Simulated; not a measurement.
# TiO3Eu, HSE06: a self-consistent calculation at fixed positions

Program: an electronic-structure code (development build), plane waves with its own PAW datasets. The cell is strained, with displaced atoms. It was generated, and needn't be a real material.

## Input

Lengths are in Å, energies in eV and positions fractional. Keys for the starting density, mixing and convergence are left out.

```yaml
crystal:
  lattice:
    - [3.836466, -0.032232, -0.077961]
    - [-0.032232, 3.793141, -0.031026]
    - [-0.077961, -0.031026, 3.819292]
  atoms:
    - { symbol: Ti, position: [0.507661, 0.491669, 0.522392], spin: 1.0 }
    - { symbol: O, position: [0.494847, 0.45223, 0.019107], spin: 0.0 }
    - { symbol: O, position: [0.040539, 0.483658, 0.460741], spin: 0.0 }
    - { symbol: O, position: [0.489231, 0.011532, 0.509852], spin: 0.0 }
    - { symbol: Eu, position: [0.981628, 0.000931, 0.031609], spin: 7.0 }
kpoints:
  mp_grid: { grid: [5, 5, 5], shift: [0, 0, 0] }
magnetization:
  spin_polarized: true
scf:
  occupations: { method: gaussian, width: 0.0514 }
hamiltonian:
  pseudopotentials: { kind: paw }
  xc: hse06
basis:
  ecutwfc: 420
```

## Result

- Free energy: -12977.2795 eV per cell, -2595.4559 eV per atom (its zero depends on the PAW datasets)
- Energy extrapolated to zero smearing: -12977.2795 eV per cell
- Valence electrons: 47
- k-points at the start of the run: 63
- Spin: collinear
- Total spin moment of the cell: about 7.0 μB

Electrons near each atom are the smooth valence density's integral over a sphere (radii in Å: Ti 1.40, O 0.95, Eu 1.40). The spheres may overlap, only waves up to 11 Å⁻¹ are summed, and the values aren't ionic charges. The spin moments are the program's own, from other spheres that don't overlap.

| Atom | Electrons | Spin moment, μB |
|---|---|---|
| Ti 1 | 12.57 | 0.04 |
| O 2 | 5.84 | -0.02 |
| O 3 | 5.85 | -0.02 |
| O 4 | 5.85 | -0.01 |
| Eu 5 | 14.92 | 6.70 |

Long-wave Fourier components of the smooth valence density, as the integral over the cell of the density times exp(-iG·r), in electrons:

| h k l | d, Å | Re | Im |
|---|---|---|---|
| 1 0 0 | 3.834 | -2.01 | -0.06 |
| 0 0 1 | 3.817 | -1.78 | -2.69 |
| 0 1 0 | 3.792 | -1.52 | -2.92 |
| 1 0 -1 | 2.762 | 11.5 | 5.44 |
| 1 -1 0 | 2.720 | 11.3 | 0.20 |
| 0 1 -1 | 2.713 | 11.3 | 0.68 |
| 1 1 0 | 2.673 | 10.9 | 3.07 |
| 0 1 1 | 2.668 | 10.7 | -1.09 |
| 1 0 1 | 2.651 | 10.9 | -1.48 |
| 1 -1 -1 | 2.233 | 11.3 | 0.18 |
| 1 1 -1 | 2.232 | 11.4 | 1.73 |
| 1 -1 1 | 2.197 | 11.9 | -0.69 |
| 1 1 1 | 2.149 | 11.6 | 0.91 |
| 2 0 0 | 1.917 | 18.2 | 0.00 |

This state isn't known to be the ground state. A hybrid can settle in a wrong state on a partly filled d or f shell, so these values are doubtful.
